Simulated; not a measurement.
# O9P3KNi, BLYP: a self-consistent calculation at fixed positions

Program: an electronic-structure code (development build), plane waves with its own PAW datasets. The cell matches entry 1526546 of the Crystallography Open Database, at 1.017 times its volume per atom.

## Input

Lengths are in Å, energies in eV and positions fractional. Keys for the starting density, mixing and convergence are left out.

```yaml
crystal:
  lattice:
    - [5.067056, 2.925466, 2.334155]
    - [-5.067056, 2.925466, 2.334155]
    - [0.0, -5.850932, 2.334155]
  atoms:
    - { symbol: O, position: [0.6401, 0.9022, 0.9425] }
    - { symbol: O, position: [0.9425, 0.6401, 0.9022] }
    - { symbol: O, position: [0.9022, 0.9425, 0.6401] }
    - { symbol: P, position: [0.4795, 0.0311, 0.8974] }
    - { symbol: P, position: [0.8974, 0.4795, 0.0311] }
    - { symbol: P, position: [0.0311, 0.8974, 0.4795] }
    - { symbol: O, position: [0.2751, 0.8695, 0.6217] }
    - { symbol: O, position: [0.6217, 0.2751, 0.8695] }
    - { symbol: O, position: [0.8695, 0.6217, 0.2751] }
    - { symbol: K, position: [0.4933, 0.4933, 0.4933] }
    - { symbol: O, position: [0.3653, 0.0995, 0.0686] }
    - { symbol: O, position: [0.0686, 0.3653, 0.0995] }
    - { symbol: O, position: [0.0995, 0.0686, 0.3653] }
    - { symbol: Ni, position: [0.0, 0.0, 0.0] }
kpoints:
  mp_grid: { grid: [4, 4, 4], shift: [0.5, 0.5, 0.5] }
magnetization:
  spin_polarized: false
scf:
  occupations: { method: fermi_dirac }
  lower_state_search: "off"
hamiltonian:
  pseudopotentials: { kind: paw }
  xc: blyp
basis:
  ecutwfc: 420
```

## Result

- Free energy: -14800.0766 eV per cell, -1057.1483 eV per atom (its zero depends on the PAW datasets)
- Energy extrapolated to zero smearing: -14799.9438 eV per cell
- Valence electrons: 96
- k-points at the start of the run: 12
- Spin: not polarised

Electrons near each atom are the smooth valence density's integral over a sphere (radii in Å: O 0.95, P 1.39, K 1.40, Ni 1.38). The spheres may overlap, only waves up to 11 Å⁻¹ are summed, and the values aren't ionic charges.

| Atom | Electrons |
|---|---|
| O 1 | 5.93 |
| O 2 | 5.93 |
| O 3 | 5.93 |
| P 4 | 9.49 |
| P 5 | 9.49 |
| P 6 | 9.49 |
| O 7 | 6.01 |
| O 8 | 6.01 |
| O 9 | 6.01 |
| K 10 | 7.83 |
| O 11 | 5.92 |
| O 12 | 5.92 |
| O 13 | 5.92 |
| Ni 14 | 17.59 |

Long-wave Fourier components of the smooth valence density, as the integral over the cell of the density times exp(-iG·r), in electrons:

| h k l | d, Å | Re | Im |
|---|---|---|---|
| 0 1 0 | 5.474 | 22.6 | 2.72 |
| 1 0 0 | 5.474 | 22.6 | 2.72 |
| 0 0 1 | 5.474 | 22.6 | 2.72 |
| 0 1 -1 | 5.067 | 18.2 | -17.3 |
| 1 0 -1 | 5.067 | 18.2 | 17.3 |
| 1 -1 0 | 5.067 | 18.2 | -17.3 |
| 1 1 -1 | 3.718 | -5.01 | -6.26 |
| 1 -1 1 | 3.718 | -5.01 | -6.26 |
| 1 -1 -1 | 3.718 | -5.01 | 6.26 |
| 1 1 0 | 3.252 | 7.07 | -0.57 |
| 0 1 1 | 3.252 | 7.07 | -0.57 |
| 1 0 1 | 3.252 | 7.07 | -0.57 |
| 1 -2 0 | 2.998 | 13.9 | 1.36 |
| 0 2 -1 | 2.998 | 16.1 | 0.14 |

This state isn't known to be the ground state. Spin polarisation was switched off, and a magnetic state may lie much lower.
